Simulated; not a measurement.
# S4Bi4Cl3, PBE: a self-consistent calculation at fixed positions

Program: an electronic-structure code (development build), plane waves with its own PAW datasets. The cell is a crystal's, with a point defect. It was generated, and needn't be a real material.

## Input

Lengths are in Å, energies in eV and positions fractional. Keys for the starting density, mixing and convergence are left out.

```yaml
crystal:
  lattice:
    - [7.936229, -0.008902, -0.021539]
    - [-0.004589, 4.081517, 0.032225]
    - [-0.027768, 0.080589, 10.289008]
  atoms:
    - { symbol: S, position: [0.816912, 0.242774, 0.95444] }
    - { symbol: S, position: [0.678122, 0.755466, 0.446827] }
    - { symbol: S, position: [0.322166, 0.268387, 0.545608] }
    - { symbol: S, position: [0.175539, 0.750103, 0.042927] }
    - { symbol: Bi, position: [0.144779, 0.252414, 0.861408] }
    - { symbol: Bi, position: [0.360722, 0.746788, 0.366024] }
    - { symbol: Bi, position: [0.640293, 0.2465, 0.627949] }
    - { symbol: Bi, position: [0.856341, 0.754042, 0.132621] }
    - { symbol: Cl, position: [0.528281, 0.255236, 0.194359] }
    - { symbol: Cl, position: [0.983791, 0.752395, 0.686809] }
    - { symbol: Cl, position: [0.489559, 0.755793, 0.808984] }
kpoints:
  mp_grid: { grid: [3, 5, 2], shift: [0.5, 0.0, 0.5] }
magnetization:
  spin_polarized: false
scf:
  occupations: { method: fermi_dirac }
  lower_state_search: "off"
hamiltonian:
  pseudopotentials: { kind: paw }
  xc: pbe
basis:
  ecutwfc: 420
```

## Result

- Free energy: -56438.2467 eV per cell, -5130.7497 eV per atom (its zero depends on the PAW datasets)
- Energy extrapolated to zero smearing: -56438.1914 eV per cell
- Valence electrons: 105
- k-points at the start of the run: 15
- Spin: not polarised

Electrons near each atom are the smooth valence density's integral over a sphere (radii in Å: S 1.32, Bi 1.40, Cl 1.28). The spheres may overlap, only waves up to 11 Å⁻¹ are summed, and the values aren't ionic charges.

| Atom | Electrons |
|---|---|
| S 1 | 5.15 |
| S 2 | 5.22 |
| S 3 | 5.22 |
| S 4 | 5.20 |
| Bi 5 | 12.55 |
| Bi 6 | 12.60 |
| Bi 7 | 12.57 |
| Bi 8 | 12.62 |
| Cl 9 | 6.14 |
| Cl 10 | 6.14 |
| Cl 11 | 6.14 |

Long-wave Fourier components of the smooth valence density, as its integral over the cell times exp(-iG·r), in electrons:

| h k l | d, Å | Re | Im |
|---|---|---|---|
| 0 0 1 | 10.288 | 1.66 | 5.91 |
| 1 0 0 | 7.936 | -7.00 | 1.48 |
| 1 0 -1 | 6.300 | 20.9 | -5.95 |
| 1 0 1 | 6.268 | 24.5 | 6.08 |
| 0 0 2 | 5.144 | -1.82 | -3.59 |
| 1 0 -2 | 4.327 | -22.0 | 4.37 |
| 1 0 2 | 4.306 | 28.7 | -3.96 |
| 0 1 0 | 4.081 | 0.09 | 5.06 |
| 2 0 0 | 3.968 | -3.81 | -0.21 |
| 0 1 1 | 3.814 | 20.4 | -0.82 |
| 0 1 -1 | 3.773 | -19.3 | -1.29 |
| 2 0 -1 | 3.709 | -20.8 | -4.51 |
| 2 0 1 | 3.696 | 22.0 | 3.67 |
| 1 -1 0 | 3.633 | -0.01 | -3.38 |

This state isn't known to be the ground state.
